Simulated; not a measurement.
# CuLaO2Rh3Lu3, a composed functional: a self-consistent calculation at fixed positions

Program: an electronic-structure code (development build), plane waves with its own PAW datasets. The cell is a stack of two films. It was generated, and needn't be a real material.

## Input

Lengths are in Å, energies in eV and positions fractional. Keys for the starting density, mixing and convergence are left out.

```yaml
crystal:
  lattice:
    - [3.628134, 0.006736, 0.000897]
    - [-0.010182, -5.478545, 0.004066]
    - [0.002611, -0.007831, 10.536079]
  atoms:
    - { symbol: Cu, position: [0.692699, 0.026817, 0.182546], spin: 1.0 }
    - { symbol: La, position: [0.194334, 0.530313, 0.172882] }
    - { symbol: O, position: [0.692685, 0.303486, 0.253064] }
    - { symbol: O, position: [0.696829, 0.745062, 0.106337] }
    - { symbol: Rh, position: [0.174535, 0.956953, 0.503975], spin: 1.0 }
    - { symbol: Rh, position: [0.200374, 0.453588, 0.686785], spin: 1.0 }
    - { symbol: Rh, position: [0.180704, 0.945399, 0.872513], spin: 1.0 }
    - { symbol: Lu, position: [0.685287, 0.440818, 0.50102] }
    - { symbol: Lu, position: [0.707476, 0.952728, 0.684363] }
    - { symbol: Lu, position: [0.704641, 0.441608, 0.869347] }
kpoints:
  mp_grid: { grid: [5, 4, 2], shift: [0.0, 0.5, 0.5] }
magnetization:
  spin_polarized: true
scf:
  occupations: { method: fermi_dirac }
hamiltonian:
  pseudopotentials: { kind: paw }
  xc: { exchange: r2scan, correlation: pbesol }
basis:
  ecutwfc: 500
```

## Result

- Free energy: -77590.8238 eV per cell, -7759.0824 eV per atom (its zero depends on the PAW datasets)
- Energy extrapolated to zero smearing: -77590.7384 eV per cell
- Valence electrons: 168
- k-points at the start of the run: 20
- Spin: collinear, with every site's spin moment under 0.01 μB

Electrons near each atom are the smooth valence density's integral over a sphere (radii in Å: Cu 1.40, La 1.40, O 0.95, Rh 1.40, Lu 1.40). The spheres may overlap, only waves up to 11 Å⁻¹ are summed, and the values aren't ionic charges.

| Atom | Electrons |
|---|---|
| Cu 1 | 19.69 |
| La 2 | 8.38 |
| O 3 | 5.83 |
| O 4 | 5.81 |
| Rh 5 | 16.18 |
| Rh 6 | 16.40 |
| Rh 7 | 16.12 |
| Lu 8 | 22.85 |
| Lu 9 | 23.14 |
| Lu 10 | 22.89 |

Long-wave Fourier components of the smooth valence density, as its integral over the cell times exp(-iG·r), in electrons:

| h k l | d, Å | Re | Im |
|---|---|---|---|
| 0 0 1 | 10.536 | -11.8 | 31.8 |
| 0 1 0 | 5.479 | 1.89 | -5.76 |
| 0 0 2 | 5.268 | -10.8 | -15.6 |
| 0 1 1 | 4.864 | -0.53 | -0.70 |
| 0 1 -1 | 4.858 | 5.51 | 10.6 |
| 0 1 2 | 3.800 | -6.14 | -15.7 |
| 0 1 -2 | 3.795 | -22.7 | 21.0 |
| 1 0 0 | 3.628 | -10.2 | 38.8 |
| 0 0 3 | 3.512 | -47.2 | 16.2 |
| 1 0 1 | 3.431 | 5.32 | 7.74 |
| 1 0 -1 | 3.430 | -5.96 | -2.27 |
| 1 -1 0 | 3.030 | -5.91 | -13.1 |
| 1 1 0 | 3.020 | 18.9 | -1.20 |
| 1 0 2 | 2.989 | 12.0 | -4.24 |

This state isn't known to be the ground state.
